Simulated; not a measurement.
# Rh5CaAs4, PBE: a self-consistent calculation at fixed positions

Program: an electronic-structure code (development build), plane waves with its own PAW datasets. The cell is a crystal's, with a point defect. It was generated, and needn't be a real material.

## Input

Lengths are in Å, energies in eV and positions fractional. Keys for the starting density, mixing and convergence are left out.

```yaml
crystal:
  lattice:
    - [7.255526, 0.031084, -0.003524]
    - [-3.600843, 6.259975, 0.061633]
    - [-0.001838, 0.03605, 3.844741]
  atoms:
    - { symbol: Rh, position: [0.520165, 0.465393, 0.984732] }
    - { symbol: Rh, position: [0.914669, 0.46696, 0.006234] }
    - { symbol: Rh, position: [0.534379, 0.064514, 0.972224] }
    - { symbol: Ca, position: [0.981725, 0.994788, 0.972522] }
    - { symbol: As, position: [0.815443, 0.19684, 0.51914] }
    - { symbol: As, position: [0.372487, 0.180773, 0.486313] }
    - { symbol: As, position: [0.810712, 0.615736, 0.496356] }
    - { symbol: As, position: [0.338607, 0.659951, 0.028262] }
    - { symbol: Rh, position: [0.611668, 0.797507, 0.51621] }
    - { symbol: Rh, position: [0.20309, 0.408798, 0.511434] }
kpoints:
  mp_grid: { grid: [3, 3, 5], shift: [0.5, 0.0, 0.0] }
magnetization:
  spin_polarized: false
scf:
  occupations: { method: fermi_dirac }
  lower_state_search: "off"
hamiltonian:
  pseudopotentials: { kind: paw }
  xc: pbe
basis:
  ecutwfc: 420
```

## Result

- Free energy: -53261.4674 eV per cell, -5326.1467 eV per atom (its zero depends on the PAW datasets)
- Energy extrapolated to zero smearing: -53261.3817 eV per cell
- Valence electrons: 155
- k-points at the start of the run: 23
- Spin: not polarised

Electrons near each atom are the smooth valence density's integral over a sphere (radii in Å: Rh 1.40, Ca 1.40, As 1.40). The spheres may overlap, only waves up to 11 Å⁻¹ are summed, and the values aren't ionic charges.

| Atom | Electrons |
|---|---|
| Rh 1 | 16.41 |
| Rh 2 | 16.34 |
| Rh 3 | 16.29 |
| Ca 4 | 8.52 |
| As 5 | 14.39 |
| As 6 | 14.16 |
| As 7 | 14.31 |
| As 8 | 14.44 |
| Rh 9 | 16.43 |
| Rh 10 | 16.43 |

Long-wave Fourier components of the smooth valence density, as its integral over the cell times exp(-iG·r), in electrons:

| h k l | d, Å | Re | Im |
|---|---|---|---|
| 1 0 0 | 6.305 | -21.7 | 12.9 |
| 0 1 0 | 6.274 | -22.7 | -10.4 |
| 1 -1 0 | 6.258 | -2.81 | 12.4 |
| 0 0 1 | 3.844 | -3.95 | 4.42 |
| 1 1 0 | 3.637 | -18.4 | 0.16 |
| 2 -1 0 | 3.628 | 2.73 | -9.78 |
| 1 -2 0 | 3.611 | 3.58 | -9.83 |
| 0 1 1 | 3.306 | -3.13 | 10.6 |
| 1 0 1 | 3.295 | -11.3 | -7.71 |
| 1 -1 -1 | 3.291 | -15.6 | -9.37 |
| 1 0 -1 | 3.270 | -4.02 | -5.63 |
| 1 -1 1 | 3.260 | -18.7 | -7.92 |
| 0 1 -1 | 3.251 | -7.76 | 4.26 |
| 2 0 0 | 3.152 | 4.98 | 20.8 |

This state isn't known to be the ground state.
